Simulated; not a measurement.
# Pr2Na2, PBE: a self-consistent calculation at fixed positions

Program: an electronic-structure code (development build), plane waves with its own PAW datasets. The cell is a known structure type with other elements put in, at an estimated volume. It was generated, and needn't be a real material.

## Input

Lengths are in Å, energies in eV and positions fractional. Keys for the starting density, mixing and convergence are left out.

```yaml
crystal:
  lattice:
    - [3.98084938, 3.98084938, 0.0]
    - [3.98084938, -3.98084938, 0.0]
    - [0.0, 0.0, 3.98084938]
  atoms:
    - { symbol: Pr, position: [0.0, 0.5, 0.5] }
    - { symbol: Pr, position: [0.5, 0.0, 0.5] }
    - { symbol: Na, position: [0.0, 0.0, 0.0] }
    - { symbol: Na, position: [0.5, 0.5, 0.0] }
kpoints:
  mp_grid: { grid: [3, 3, 5], shift: [0.0, 0.0, 0.0] }
magnetization:
  spin_polarized: true
scf:
  occupations: { method: cold, width: 0.0858 }
hamiltonian:
  pseudopotentials: { kind: paw }
  xc: pbe
basis:
  ecutwfc: 420
```

## Result

- Free energy: -16840.1572 eV per cell, -4210.0393 eV per atom (its zero depends on the PAW datasets)
- Energy extrapolated to zero smearing: -16840.1600 eV per cell
- Valence electrons: 44
- k-points at the start of the run: 23 (the crystal's symmetry wasn't imposed)
- Spin: collinear
- Total spin moment of the cell: about 7.2 μB

Electrons near each atom are the smooth valence density's integral over a sphere (radii in Å: Pr 1.40, Na 1.40). The spheres may overlap, only waves up to 11 Å⁻¹ are summed, and the values aren't ionic charges. The spin moments are the program's own, from other spheres that don't overlap.

| Atom | Electrons | Spin moment, μB |
|---|---|---|
| Pr 1 | 10.45 | 2.79 |
| Pr 2 | 10.45 | 2.79 |
| Na 3 | 8.43 | 0.12 |
| Na 4 | 8.43 | 0.12 |

Long-wave Fourier components of the smooth valence density, as its integral over the cell times exp(-iG·r), in electrons:

| h k l | d, Å | Re | Im |
|---|---|---|---|
| 1 1 0 | 3.981 | -0.71 | 0.00 |
| 1 -1 0 | 3.981 | -0.71 | 0.00 |
| 0 0 1 | 3.981 | -0.70 | 0.00 |
| 0 2 0 | 2.815 | 23.2 | 0.00 |
| 1 1 1 | 2.815 | 23.2 | 0.00 |
| 1 1 -1 | 2.815 | 23.2 | 0.00 |
| 1 -1 1 | 2.815 | 23.2 | 0.00 |
| 1 -1 -1 | 2.815 | 23.2 | 0.00 |
| 2 0 0 | 2.815 | 23.2 | 0.00 |
| 0 2 1 | 2.298 | 4.36 | 0.00 |
| 0 2 -1 | 2.298 | 4.36 | 0.00 |
| 2 0 1 | 2.298 | 4.36 | 0.00 |
| 2 0 -1 | 2.298 | 4.36 | 0.00 |
| 2 2 0 | 1.990 | 15.7 | 0.00 |

A later search on this cell and these settings reached a state 3.5 meV per atom lower, so the state above isn't the ground state. An open f shell has many self-consistent states, and a run often ends in a higher one.
